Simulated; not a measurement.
# In2Li2, LDA: a self-consistent calculation at fixed positions

Program: an electronic-structure code (development build), plane waves with its own PAW datasets. The cell matches entry 1539527 of the Crystallography Open Database, at 0.991 times its volume per atom.

## Input

Lengths are in Å, energies in eV and positions fractional. Keys for the starting density, mixing and convergence are left out.

```yaml
crystal:
  lattice:
    - [0.0, 3.38304851, 3.38304851]
    - [3.38304851, 0.0, 3.38304851]
    - [3.38304851, 3.38304851, 0.0]
  atoms:
    - { symbol: In, position: [0.0, 0.0, 0.0] }
    - { symbol: In, position: [0.25, 0.25, 0.25] }
    - { symbol: Li, position: [0.5, 0.5, 0.5] }
    - { symbol: Li, position: [0.75, 0.75, 0.75] }
kpoints:
  mp_grid: { grid: [5, 5, 5], shift: [0.0, 0.0, 0.0] }
magnetization:
  spin_polarized: false
scf:
  occupations: { method: fermi_dirac }
  lower_state_search: "off"
hamiltonian:
  pseudopotentials: { kind: paw }
  xc: lda
basis:
  ecutwfc: 420
```

## Result

- Free energy: -11318.8687 eV per cell, -2829.7172 eV per atom (its zero depends on the PAW datasets)
- Energy extrapolated to zero smearing: -11318.8480 eV per cell
- Valence electrons: 32
- k-points at the start of the run: 10
- Spin: not polarised

Electrons near each atom are the smooth valence density's integral over a sphere (radii in Å: In 1.40, Li 1.40). The spheres may overlap, only waves up to 11 Å⁻¹ are summed, and the values aren't ionic charges.

| Atom | Electrons |
|---|---|
| In 1 | 11.57 |
| In 2 | 11.57 |
| Li 3 | 2.60 |
| Li 4 | 2.60 |

Long-wave Fourier components of the smooth valence density, as its integral over the cell times exp(-iG·r), in electrons:

| h k l | d, Å | Re | Im |
|---|---|---|---|
| 0 0 1 | 3.906 | 7.14 | -7.14 |
| 0 1 0 | 3.906 | 7.14 | -7.14 |
| 1 0 0 | 3.906 | 7.14 | -7.14 |
| 1 1 1 | 3.906 | 7.14 | 7.14 |
| 0 1 -1 | 2.392 | 15.1 | 0.00 |
| 1 0 -1 | 2.392 | 15.1 | 0.00 |
| 1 1 2 | 2.392 | 15.1 | 0.00 |
| 1 2 1 | 2.392 | 15.1 | 0.00 |
| 1 -1 0 | 2.392 | 15.1 | 0.00 |
| 2 1 1 | 2.392 | 15.1 | 0.00 |
| 0 1 2 | 2.040 | 3.31 | 3.31 |
| 0 2 1 | 2.040 | 3.31 | 3.31 |
| 1 0 2 | 2.040 | 3.31 | 3.31 |
| 1 1 -1 | 2.040 | 3.31 | -3.31 |

This state isn't known to be the ground state.
